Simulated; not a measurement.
# Ca2Cu2F8, a composed functional: a self-consistent calculation at fixed positions

Program: an electronic-structure code (development build), plane waves with its own PAW datasets. The cell is strained, with displaced atoms. It was generated, and needn't be a real material.

## Input

Lengths are in Å, energies in eV and positions fractional. Keys for the starting density, mixing and convergence are left out.

```yaml
crystal:
  lattice:
    - [0.000539, 5.548545, -0.002184]
    - [5.546233, 0.000539, 0.002552]
    - [2.770937, 2.776638, -5.324294]
  atoms:
    - { symbol: Ca, position: [0.251306, 0.253535, 0.498039] }
    - { symbol: Ca, position: [0.755207, 0.746662, 0.504737] }
    - { symbol: Cu, position: [0.496234, 0.991082, 0.002978] }
    - { symbol: Cu, position: [0.989412, 0.507679, 0.994096] }
    - { symbol: F, position: [0.803739, 0.303756, 0.736041] }
    - { symbol: F, position: [0.298004, 0.448455, 0.753161] }
    - { symbol: F, position: [0.456892, 0.950546, 0.742822] }
    - { symbol: F, position: [0.948958, 0.814166, 0.747332] }
    - { symbol: F, position: [0.697188, 0.556211, 0.253964] }
    - { symbol: F, position: [0.198696, 0.702069, 0.250741] }
    - { symbol: F, position: [0.042477, 0.197945, 0.252003] }
    - { symbol: F, position: [0.558901, 0.046403, 0.251785] }
kpoints:
  mp_grid: { grid: [4, 4, 4], shift: [0.5, 0.5, 0.5] }
magnetization:
  spin_polarized: false
scf:
  occupations: { method: fermi_dirac }
  lower_state_search: "off"
hamiltonian:
  pseudopotentials: { kind: paw }
  xc: { exchange: pbe, correlation: pbe }
basis:
  ecutwfc: 420
```

## Result

- Free energy: -23360.9366 eV per cell, -1946.7447 eV per atom (its zero depends on the PAW datasets)
- Energy extrapolated to zero smearing: -23360.8089 eV per cell
- Valence electrons: 114
- k-points at the start of the run: 32
- Spin: not polarised

Electrons near each atom are the smooth valence density's integral over a sphere (radii in Å: Ca 1.40, Cu 1.40, F 0.96). The spheres may overlap, only waves up to 11 Å⁻¹ are summed, and the values aren't ionic charges.

| Atom | Electrons |
|---|---|
| Ca 1 | 8.38 |
| Ca 2 | 8.41 |
| Cu 3 | 18.78 |
| Cu 4 | 18.79 |
| F 5 | 6.70 |
| F 6 | 6.70 |
| F 7 | 6.70 |
| F 8 | 6.71 |
| F 9 | 6.70 |
| F 10 | 6.71 |
| F 11 | 6.69 |
| F 12 | 6.69 |

Long-wave Fourier components of the smooth valence density, as its integral over the cell times exp(-iG·r), in electrons:

| h k l | d, Å | Re | Im |
|---|---|---|---|
| 0 0 1 | 5.324 | 17.2 | 0.41 |
| 1 0 1 | 4.922 | -0.20 | 0.86 |
| 0 1 0 | 4.921 | 0.39 | 1.92 |
| 1 0 0 | 4.919 | 0.43 | 1.58 |
| 0 1 1 | 4.917 | 0.45 | 1.25 |
| 1 1 1 | 3.923 | -28.3 | -1.91 |
| 1 -1 0 | 3.922 | -27.7 | -0.24 |
| 1 -1 1 | 3.160 | -40.1 | -0.64 |
| 1 1 0 | 3.158 | -40.7 | -1.09 |
| 1 1 2 | 3.158 | -41.9 | -2.12 |
| 1 -1 -1 | 3.156 | -40.4 | -0.93 |
| 1 0 2 | 2.991 | 1.07 | 1.42 |
| 0 1 -1 | 2.991 | -0.21 | 2.48 |
| 1 0 -1 | 2.989 | -0.25 | -0.81 |

This state isn't known to be the ground state.
